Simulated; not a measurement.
# O7Re2Sb2, a composed functional: a self-consistent calculation at fixed positions

Program: an electronic-structure code (development build), plane waves with its own PAW datasets. The cell is a crystal's, with a point defect. It was generated, and needn't be a real material.

## Input

Lengths are in Å, energies in eV and positions fractional. Keys for the starting density, mixing and convergence are left out.

```yaml
crystal:
  lattice:
    - [3.815009, 0.041206, 0.031435]
    - [1.827464, -7.338639, -0.001408]
    - [-0.045314, -0.012709, -5.451339]
  atoms:
    - { symbol: O, position: [0.193091, 0.621839, 0.480526] }
    - { symbol: O, position: [0.859753, 0.334673, 0.01709] }
    - { symbol: O, position: [0.175385, 0.636727, 0.945392] }
    - { symbol: Re, position: [0.080665, 0.815793, 0.743194] }
    - { symbol: Re, position: [0.903869, 0.16444, 0.213561] }
    - { symbol: Sb, position: [0.298254, 0.358638, 0.739754] }
    - { symbol: Sb, position: [0.647988, 0.648024, 0.241487] }
    - { symbol: O, position: [0.595477, 0.81211, 0.784466] }
    - { symbol: O, position: [0.383339, 0.178413, 0.242144] }
    - { symbol: O, position: [0.99104, 0.975662, 0.988127] }
    - { symbol: O, position: [0.998164, 0.995216, 0.469701] }
kpoints:
  mp_grid: { grid: [5, 3, 4], shift: [0.0, 0.0, 0.0] }
magnetization:
  spin_polarized: false
scf:
  occupations: { method: fermi_dirac }
  lower_state_search: "off"
hamiltonian:
  pseudopotentials: { kind: paw }
  xc:
    exchange: { pbe: { weight: 1.0, kappa: 0.963, mu: 0.2645 } }
    correlation: pbe
basis:
  ecutwfc: 420
```

## Result

- Free energy: -38924.0088 eV per cell, -3538.5463 eV per atom (its zero depends on the PAW datasets)
- Energy extrapolated to zero smearing: -38923.9269 eV per cell
- Valence electrons: 102
- k-points at the start of the run: 31
- Spin: not polarised

Electrons near each atom are the smooth valence density's integral over a sphere (radii in Å: O 0.95, Re 1.40, Sb 1.40). The spheres may overlap, only waves up to 11 Å⁻¹ are summed, and the values aren't ionic charges.

| Atom | Electrons |
|---|---|
| O 1 | 5.69 |
| O 2 | 5.97 |
| O 3 | 5.91 |
| Re 4 | 15.26 |
| Re 5 | 15.34 |
| Sb 6 | 12.80 |
| Sb 7 | 12.82 |
| O 8 | 5.81 |
| O 9 | 5.80 |
| O 10 | 5.91 |
| O 11 | 5.78 |

Long-wave Fourier components of the smooth valence density, as its integral over the cell times exp(-iG·r), in electrons:

| h k l | d, Å | Re | Im |
|---|---|---|---|
| 0 1 0 | 7.358 | 1.05 | 5.64 |
| 0 0 1 | 5.451 | 8.67 | 0.12 |
| 0 1 1 | 4.389 | -12.6 | -7.09 |
| 0 1 -1 | 4.371 | 11.8 | -1.56 |
| 1 0 0 | 3.712 | 16.5 | -6.06 |
| 0 2 0 | 3.679 | -15.9 | -5.20 |
| 1 1 0 | 3.673 | 14.5 | 5.30 |
| 1 0 -1 | 3.093 | -16.6 | 3.97 |
| 1 1 -1 | 3.067 | 23.4 | -3.12 |
| 0 2 1 | 3.056 | -40.3 | 0.80 |
| 1 0 1 | 3.044 | 23.1 | 9.21 |
| 0 2 -1 | 3.043 | 30.8 | 4.75 |
| 1 -1 0 | 3.043 | 14.1 | 6.57 |
| 1 1 1 | 3.025 | -19.4 | -8.78 |

This state isn't known to be the ground state.
